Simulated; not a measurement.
# Ga4Cl8H4, a composed functional: a self-consistent calculation at fixed positions

Program: an electronic-structure code (development build), plane waves with its own PAW datasets. The cell is strained, with displaced atoms. It was generated, and needn't be a real material.

## Input

Lengths are in Å, energies in eV and positions fractional. Keys for the starting density, mixing and convergence are left out.

```yaml
crystal:
  lattice:
    - [6.180333, -0.002356, -0.001907]
    - [3.092433, -5.93271, -0.00113]
    - [0.608246, -0.000524, -9.833088]
  atoms:
    - { symbol: Ga, position: [0.326201, 0.744186, 0.420529] }
    - { symbol: Ga, position: [0.926228, 0.73254, 0.078245] }
    - { symbol: Ga, position: [0.670878, 0.264685, 0.578236] }
    - { symbol: Ga, position: [0.074315, 0.258627, 0.91945] }
    - { symbol: Cl, position: [0.964715, 0.782328, 0.41827] }
    - { symbol: Cl, position: [0.261031, 0.771807, 0.082254] }
    - { symbol: Cl, position: [0.033338, 0.232993, 0.579258] }
    - { symbol: Cl, position: [0.747365, 0.220277, 0.922874] }
    - { symbol: Cl, position: [0.445502, 0.636549, 0.643478] }
    - { symbol: Cl, position: [0.912937, 0.637474, 0.856498] }
    - { symbol: Cl, position: [0.567356, 0.361846, 0.357406] }
    - { symbol: Cl, position: [0.081445, 0.360838, 0.140288] }
    - { symbol: H, position: [0.420708, 0.874368, 0.36959] }
    - { symbol: H, position: [0.69886, 0.880614, 0.131063] }
    - { symbol: H, position: [0.581293, 0.114966, 0.632874] }
    - { symbol: H, position: [0.296635, 0.120375, 0.865916] }
kpoints:
  mp_grid: { grid: [4, 3, 2], shift: [0.0, 0.5, 0.5] }
magnetization:
  spin_polarized: false
scf:
  occupations: { method: fermi_dirac }
  lower_state_search: "off"
hamiltonian:
  pseudopotentials: { kind: paw }
  xc: { exchange: r2scan, correlation: pbe }
basis:
  ecutwfc: 500
```

## Result

- Free energy: -23905.4716 eV per cell, -1494.0920 eV per atom (its zero depends on the PAW datasets)
- Energy extrapolated to zero smearing: -23905.4716 eV per cell
- Valence electrons: 112
- k-points at the start of the run: 12
- Spin: not polarised

Electrons near each atom are the smooth valence density's integral over a sphere (radii in Å: Ga 1.40, Cl 1.28, H 0.66). The spheres may overlap, only waves up to 11 Å⁻¹ are summed, and the values aren't ionic charges.

| Atom | Electrons |
|---|---|
| Ga 1 | 12.51 |
| Ga 2 | 12.46 |
| Ga 3 | 12.46 |
| Ga 4 | 12.53 |
| Cl 5 | 6.31 |
| Cl 6 | 6.27 |
| Cl 7 | 6.30 |
| Cl 8 | 6.30 |
| Cl 9 | 6.29 |
| Cl 10 | 6.29 |
| Cl 11 | 6.29 |
| Cl 12 | 6.30 |
| H 13 | 0.82 |
| H 14 | 0.78 |
| H 15 | 0.74 |
| H 16 | 0.81 |

Long-wave Fourier components of the smooth valence density, as its integral over the cell times exp(-iG·r), in electrons:

| h k l | d, Å | Re | Im |
|---|---|---|---|
| 0 0 1 | 9.833 | 0.06 | -0.07 |
| 0 1 0 | 5.931 | -12.1 | -0.10 |
| 1 1 0 | 5.474 | 16.6 | -1.31 |
| 1 0 0 | 5.471 | 17.4 | 0.56 |
| 0 1 1 | 5.079 | 19.9 | -0.20 |
| 0 1 -1 | 5.079 | -20.4 | 0.30 |
| 0 0 2 | 4.916 | 30.4 | 0.12 |
| 1 1 1 | 4.899 | -21.1 | -0.32 |
| 1 0 1 | 4.897 | 20.1 | -0.10 |
| 1 1 -1 | 4.675 | -39.1 | 0.65 |
| 1 0 -1 | 4.673 | 37.5 | -0.11 |
| 0 1 2 | 3.785 | 2.13 | 1.03 |
| 0 1 -2 | 3.785 | 2.22 | -1.83 |
| 1 1 2 | 3.762 | 16.4 | 0.47 |

This state isn't known to be the ground state.
